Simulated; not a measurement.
# Br2O2Sc2, a composed functional: a self-consistent calculation at fixed positions

Program: an electronic-structure code (development build), plane waves with its own PAW datasets. The cell matches entry 2206575 of the Crystallography Open Database, at 1.031 times its volume per atom.

## Input

Lengths are in Å, energies in eV and positions fractional. Keys for the starting density, mixing and convergence are left out.

```yaml
crystal:
  lattice:
    - [3.586564, 0.0, 0.0]
    - [0.0, 3.994465, 0.0]
    - [0.0, 0.0, 8.788369]
  atoms:
    - { symbol: Br, position: [0.25, 0.25, 0.16758] }
    - { symbol: Br, position: [0.75, 0.75, 0.83242] }
    - { symbol: O, position: [0.75, 0.75, 0.4679] }
    - { symbol: O, position: [0.25, 0.25, 0.5321] }
    - { symbol: Sc, position: [0.75, 0.25, 0.39341] }
    - { symbol: Sc, position: [0.25, 0.75, 0.60659] }
kpoints:
  mp_grid: { grid: [3, 3, 1], shift: [0, 0, 0] }
magnetization:
  spin_polarized: false
scf:
  occupations: { method: methfessel_paxton, width: 0.069 }
hamiltonian:
  pseudopotentials: { kind: paw }
  xc:
    exchange: hjs_pbesol
    correlation: pbesol
    exx: { coeff: 0.212, omega: 0.196 }
basis:
  ecutwfc: 420
```

## Result

The hybrid ran on the mesh above. Its free energy and density were then corrected to a 5×5×2 mesh, by adding the change that a PBEsol run showed between the two meshes.

- Free energy: -10870.8801 eV per cell, -1811.8133 eV per atom (its zero depends on the PAW datasets)
- Valence electrons: 48
- k-points at the start of the run: 4
- Spin: not polarised

Electrons near each atom are the smooth valence density's integral over a sphere (radii in Å: Br 1.40, O 0.95, Sc 1.40). The spheres may overlap, only waves up to 11 Å⁻¹ are summed, and the values aren't ionic charges.

| Atom | Electrons |
|---|---|
| Br 1 | 6.12 |
| Br 2 | 6.12 |
| O 3 | 5.76 |
| O 4 | 5.76 |
| Sc 5 | 9.73 |
| Sc 6 | 9.73 |

Long-wave Fourier components of the smooth valence density, as the integral over the cell of the density times exp(-iG·r), in electrons:

| h k l | d, Å | Re | Im |
|---|---|---|---|
| 0 0 1 | 8.788 | -20.8 | 0.00 |
| 0 0 2 | 4.394 | 8.71 | 0.00 |
| 0 1 1 | 3.636 | -13.6 | 0.00 |
| 0 1 -1 | 3.636 | 13.6 | 0.00 |
| 1 0 1 | 3.321 | 4.24 | 0.00 |
| 1 0 -1 | 3.321 | -4.24 | 0.00 |
| 0 1 2 | 2.956 | 3.79 | 0.00 |
| 0 1 -2 | 2.956 | -3.79 | 0.00 |
| 0 0 3 | 2.929 | -7.77 | 0.00 |
| 1 0 2 | 2.779 | -18.9 | 0.00 |
| 1 0 -2 | 2.779 | 18.9 | 0.00 |
| 1 1 0 | 2.669 | -1.60 | 0.00 |
| 1 -1 0 | 2.669 | 1.60 | 0.00 |
| 1 1 1 | 2.554 | -2.44 | 0.00 |

This state isn't known to be the ground state.
